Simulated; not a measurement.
# Sn2Cd2S8Li4, a composed functional: a self-consistent calculation at fixed positions

Program: an electronic-structure code (development build), plane waves with its own PAW datasets. The cell is strained, with displaced atoms. It was generated, and needn't be a real material.

## Input

Lengths are in Å, energies in eV and positions fractional. Keys for the starting density, mixing and convergence are left out.

```yaml
crystal:
  lattice:
    - [7.900935, 0.001845, 0.006484]
    - [0.001616, 6.91706, 0.023688]
    - [0.005288, 0.022057, 6.409777]
  atoms:
    - { symbol: Sn, position: [0.514965, 0.166908, 0.794403] }
    - { symbol: Sn, position: [0.992549, 0.830088, 0.297176] }
    - { symbol: Cd, position: [0.498713, 0.851269, 0.292601] }
    - { symbol: Cd, position: [0.013482, 0.144123, 0.82029] }
    - { symbol: S, position: [0.494523, 0.180021, 0.189372] }
    - { symbol: S, position: [0.018709, 0.835995, 0.674887] }
    - { symbol: S, position: [0.498945, 0.832219, 0.719655] }
    - { symbol: S, position: [0.995017, 0.168589, 0.179501] }
    - { symbol: S, position: [0.264583, 0.311688, 0.660138] }
    - { symbol: S, position: [0.249064, 0.682006, 0.202242] }
    - { symbol: S, position: [0.763343, 0.344958, 0.694503] }
    - { symbol: S, position: [0.759188, 0.643023, 0.191654] }
    - { symbol: Li, position: [0.246664, 0.355431, 0.32208] }
    - { symbol: Li, position: [0.266405, 0.658734, 0.806555] }
    - { symbol: Li, position: [0.737542, 0.306603, 0.32243] }
    - { symbol: Li, position: [0.739108, 0.668695, 0.803333] }
kpoints:
  mp_grid: { grid: [3, 3, 3], shift: [0.5, 0.5, 0.0] }
magnetization:
  spin_polarized: false
scf:
  occupations: { method: gaussian, width: 0.0518 }
  lower_state_search: "off"
hamiltonian:
  pseudopotentials: { kind: paw }
  xc: { exchange: r2scan, correlation: pbe }
basis:
  ecutwfc: 500
```

## Result

- Free energy: -36695.9356 eV per cell, -2293.4960 eV per atom (its zero depends on the PAW datasets)
- Energy extrapolated to zero smearing: -36695.9356 eV per cell
- Valence electrons: 128
- k-points at the start of the run: 14
- Spin: not polarised

Electrons near each atom are the smooth valence density's integral over a sphere (radii in Å: Sn 1.40, Cd 1.40, S 1.32, Li 1.40). The spheres may overlap, only waves up to 11 Å⁻¹ are summed, and the values aren't ionic charges.

| Atom | Electrons |
|---|---|
| Sn 1 | 12.28 |
| Sn 2 | 12.33 |
| Cd 3 | 18.81 |
| Cd 4 | 18.96 |
| S 5 | 5.45 |
| S 6 | 5.49 |
| S 7 | 5.45 |
| S 8 | 5.48 |
| S 9 | 5.47 |
| S 10 | 5.52 |
| S 11 | 5.42 |
| S 12 | 5.41 |
| Li 13 | 3.01 |
| Li 14 | 2.84 |
| Li 15 | 2.98 |
| Li 16 | 2.91 |

Long-wave Fourier components of the smooth valence density, as the integral over the cell of the density times exp(-iG·r), in electrons:

| h k l | d, Å | Re | Im |
|---|---|---|---|
| 1 0 0 | 7.901 | -0.35 | -0.67 |
| 0 1 0 | 6.917 | 28.7 | -0.19 |
| 0 0 1 | 6.410 | 1.86 | -1.13 |
| 1 1 0 | 5.205 | 0.90 | -9.30 |
| 1 -1 0 | 5.203 | 0.28 | 6.07 |
| 1 0 1 | 4.982 | 5.25 | 10.8 |
| 1 0 -1 | 4.974 | 4.10 | -8.84 |
| 0 1 1 | 4.718 | 37.2 | -10.4 |
| 0 1 -1 | 4.685 | -32.4 | -11.9 |
| 1 1 1 | 4.053 | 5.12 | 3.93 |
| 1 -1 -1 | 4.048 | 2.07 | -6.34 |
| 1 -1 1 | 4.032 | 4.08 | 11.4 |
| 1 1 -1 | 4.029 | 2.41 | -12.0 |
| 2 0 0 | 3.950 | 41.5 | -2.13 |

This state isn't known to be the ground state.
